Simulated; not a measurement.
# SeBeO4, a composed functional: a self-consistent calculation at fixed positions

Program: an electronic-structure code (development build), plane waves with its own PAW datasets. The cell is a known structure type with other elements put in, at an estimated volume, with no exact symmetry. It was generated, and needn't be a real material.

## Input

Lengths are in Å, energies in eV and positions fractional. Keys for the starting density, mixing and convergence are left out.

```yaml
crystal:
  lattice:
    - [0.00354099, 4.52513945, -0.00201341]
    - [4.52249605, 0.00354099, -0.0008729]
    - [2.263689, 2.26588706, -3.47311683]
  atoms:
    - { symbol: Se, position: [0.972101, 0.006439, 0.014232] }
    - { symbol: Be, position: [0.750407, 0.267285, 0.521636] }
    - { symbol: O, position: [0.345681, 0.991236, 0.756919] }
    - { symbol: O, position: [0.006577, 0.112492, 0.289527] }
    - { symbol: O, position: [0.891203, 0.241601, 0.748349] }
    - { symbol: O, position: [0.738186, 0.634035, 0.261016] }
kpoints:
  mp_grid: { grid: [5, 5, 5], shift: [0.5, 0.0, 0.0] }
magnetization:
  spin_polarized: false
scf:
  occupations: { method: fermi_dirac, width: 0.0443 }
  lower_state_search: "off"
hamiltonian:
  pseudopotentials: { kind: paw }
  xc:
    exchange: { pbe: { weight: 1.0, kappa: 0.849, mu: 0.2428 } }
    correlation: { pbe: { weight: 1.0, beta: 0.0772 } }
basis:
  ecutwfc: 420
```

## Result

- Free energy: -7842.3301 eV per cell, -1307.0550 eV per atom (its zero depends on the PAW datasets)
- Energy extrapolated to zero smearing: -7842.3301 eV per cell
- Valence electrons: 42
- k-points at the start of the run: 63
- Spin: not polarised

Electrons near each atom are the smooth valence density's integral over a sphere (radii in Å: Se 1.40, Be 1.31, O 0.95). The spheres may overlap, only waves up to 11 Å⁻¹ are summed, and the values aren't ionic charges.

| Atom | Electrons |
|---|---|
| Se 1 | 20.52 |
| Be 2 | 5.47 |
| O 3 | 6.01 |
| O 4 | 5.89 |
| O 5 | 6.40 |
| O 6 | 6.16 |

Long-wave Fourier components of the smooth valence density, as its integral over the cell times exp(-iG·r), in electrons:

| h k l | d, Å | Re | Im |
|---|---|---|---|
| 1 0 1 | 3.793 | 16.1 | -3.79 |
| 0 1 1 | 3.790 | 16.7 | 4.82 |
| 1 0 0 | 3.789 | 17.4 | 6.63 |
| 0 1 0 | 3.789 | 17.5 | -5.49 |
| 0 0 1 | 3.472 | 9.29 | -0.75 |
| 1 1 1 | 3.201 | 10.6 | 2.14 |
| 1 -1 0 | 3.196 | 11.8 | 2.34 |
| 1 1 2 | 2.354 | 10.5 | 11.2 |
| 1 1 0 | 2.352 | 9.80 | -10.1 |
| 1 -1 1 | 2.352 | 7.91 | -9.75 |
| 1 -1 -1 | 2.351 | 7.87 | 12.5 |
| 2 0 1 | 2.263 | 0.29 | 1.94 |
| 0 2 1 | 2.261 | 1.93 | -0.59 |
| 1 0 2 | 2.061 | 4.57 | -1.20 |

This state isn't known to be the ground state.
